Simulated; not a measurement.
# PdCoO2, LDA: a self-consistent calculation at fixed positions

Program: an electronic-structure code (development build), plane waves with its own PAW datasets. The cell is strained, with displaced atoms. It was generated, and needn't be a real material.

## Input

Lengths are in Å, energies in eV and positions fractional. Keys for the starting density, mixing and convergence are left out.

```yaml
crystal:
  lattice:
    - [1.399235, 2.439391, 0.007659]
    - [-1.41265, 2.447136, 0.010461]
    - [-0.001398, -1.606926, 5.903994]
  atoms:
    - { symbol: Pd, position: [0.014, 0.942573, 0.024337], spin: 1, spin_axis: [1.0, 0.0, 0.0] }
    - { symbol: Co, position: [0.517687, 0.501913, 0.511235], spin: 3, spin_axis: [1.0, 0.0, 0.0] }
    - { symbol: O, position: [0.142244, 0.05455, 0.348813] }
    - { symbol: O, position: [0.884317, 0.920266, 0.673327] }
kpoints:
  mp_grid: { grid: [7, 7, 3], shift: [0.0, 0.5, 0.0] }
magnetization:
  noncollinear: true
  spin_orbit: false
  spin_spiral: { q: [0.0, 0.0, 0.0] }
scf:
  occupations: { method: fermi_dirac }
hamiltonian:
  pseudopotentials: { kind: paw }
  xc: lda
basis:
  ecutwfc: 420
```

## Result

- Free energy: -13016.2318 eV per cell, -3254.0580 eV per atom (its zero depends on the PAW datasets)
- Energy extrapolated to zero smearing: -13016.2136 eV per cell
- Valence electrons: 47
- k-points at the start of the run: 74
- Spin: spinor wavefunctions, with every site's spin moment under 0.01 μB

Electrons near each atom are the smooth valence density's integral over a sphere (radii in Å: Pd 1.40, Co 1.39, O 0.95). The spheres may overlap, only waves up to 11 Å⁻¹ are summed, and the values aren't ionic charges.

| Atom | Electrons |
|---|---|
| Pd 1 | 17.47 |
| Co 2 | 18.31 |
| O 3 | 5.77 |
| O 4 | 5.70 |

Long-wave Fourier components of the smooth valence density, as its integral over the cell times exp(-iG·r), in electrons:

| h k l | d, Å | Re | Im |
|---|---|---|---|
| 0 0 1 | 5.910 | -5.49 | -0.92 |
| 0 0 2 | 2.955 | 19.4 | -4.68 |
| 0 1 0 | 2.422 | 4.44 | 3.97 |
| 1 1 -1 | 2.418 | 2.16 | 4.76 |
| 1 0 0 | 2.409 | 3.41 | -0.03 |
| 1 1 0 | 2.360 | 22.0 | 1.11 |
| 0 1 -1 | 2.352 | 17.8 | 4.97 |
| 1 0 -1 | 2.344 | 21.7 | 0.13 |
| 0 1 1 | 2.144 | 12.7 | 0.77 |
| 1 0 1 | 2.134 | 11.5 | -2.80 |
| 1 1 -2 | 2.133 | 10.5 | 3.74 |
| 1 1 1 | 2.019 | -7.86 | 3.18 |
| 0 1 -2 | 2.007 | -8.18 | 2.36 |
| 1 0 -2 | 2.003 | -8.01 | 1.01 |

This state isn't known to be the ground state.
